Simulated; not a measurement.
# Sc3Cu3Ta, PBE: a self-consistent calculation at fixed positions

Program: an electronic-structure code (development build), plane waves with its own PAW datasets. The cell is a stack of two films. It was generated, and needn't be a real material.

## Input

Lengths are in Å, energies in eV and positions fractional. Keys for the starting density, mixing and convergence are left out.

```yaml
crystal:
  lattice:
    - [3.007325, 0.035478, 0.03916]
    - [-0.434492, 2.895863, -0.016457]
    - [0.179773, -0.048816, 14.127906]
  atoms:
    - { symbol: Sc, position: [0.404686, 0.62674, 0.191227] }
    - { symbol: Sc, position: [0.315015, 0.571974, 0.468578] }
    - { symbol: Sc, position: [0.371238, 0.616243, 0.73642] }
    - { symbol: Cu, position: [0.844887, 0.116471, 0.069267] }
    - { symbol: Cu, position: [0.842651, 0.15114, 0.334221] }
    - { symbol: Cu, position: [0.809414, 0.126757, 0.60811] }
    - { symbol: Ta, position: [0.179321, 0.69304, 0.915292] }
kpoints:
  mp_grid: { grid: [6, 6, 2], shift: [0.0, 0.5, 0.0] }
magnetization:
  spin_polarized: false
scf:
  occupations: { method: fermi_dirac }
  lower_state_search: "off"
hamiltonian:
  pseudopotentials: { kind: paw }
  xc: pbe
basis:
  ecutwfc: 420
```

## Result

- Free energy: -36213.9468 eV per cell, -5173.4210 eV per atom (its zero depends on the PAW datasets)
- Energy extrapolated to zero smearing: -36213.8271 eV per cell
- Valence electrons: 103
- k-points at the start of the run: 36
- Spin: not polarised

Electrons near each atom are the smooth valence density's integral over a sphere (radii in Å: Sc 1.40, Cu 1.40, Ta 1.40). The spheres may overlap, only waves up to 11 Å⁻¹ are summed, and the values aren't ionic charges.

| Atom | Electrons |
|---|---|
| Sc 1 | 9.68 |
| Sc 2 | 9.65 |
| Sc 3 | 9.78 |
| Cu 4 | 18.61 |
| Cu 5 | 18.53 |
| Cu 6 | 18.59 |
| Ta 7 | 11.09 |

Long-wave Fourier components of the smooth valence density, as its integral over the cell times exp(-iG·r), in electrons:

| h k l | d, Å | Re | Im |
|---|---|---|---|
| 0 0 1 | 14.124 | -3.74 | -7.34 |
| 0 0 2 | 7.062 | 4.24 | -10.2 |
| 0 0 3 | 4.708 | 16.1 | -1.06 |
| 0 0 4 | 3.531 | -16.6 | -13.8 |
| 1 0 0 | 2.979 | 12.2 | 18.1 |
| 1 0 1 | 2.929 | 12.5 | -10.6 |
| 0 1 0 | 2.901 | 12.5 | -14.5 |
| 1 0 -1 | 2.900 | -7.45 | -1.30 |
| 0 1 -1 | 2.846 | 10.0 | 14.6 |
| 0 1 1 | 2.837 | -9.97 | 2.74 |
| 0 0 5 | 2.825 | -6.48 | 2.08 |
| 1 0 2 | 2.769 | 24.2 | 4.55 |
| 1 0 -2 | 2.721 | -6.11 | 2.69 |
| 0 1 -2 | 2.690 | 15.3 | 6.16 |

This state isn't known to be the ground state.
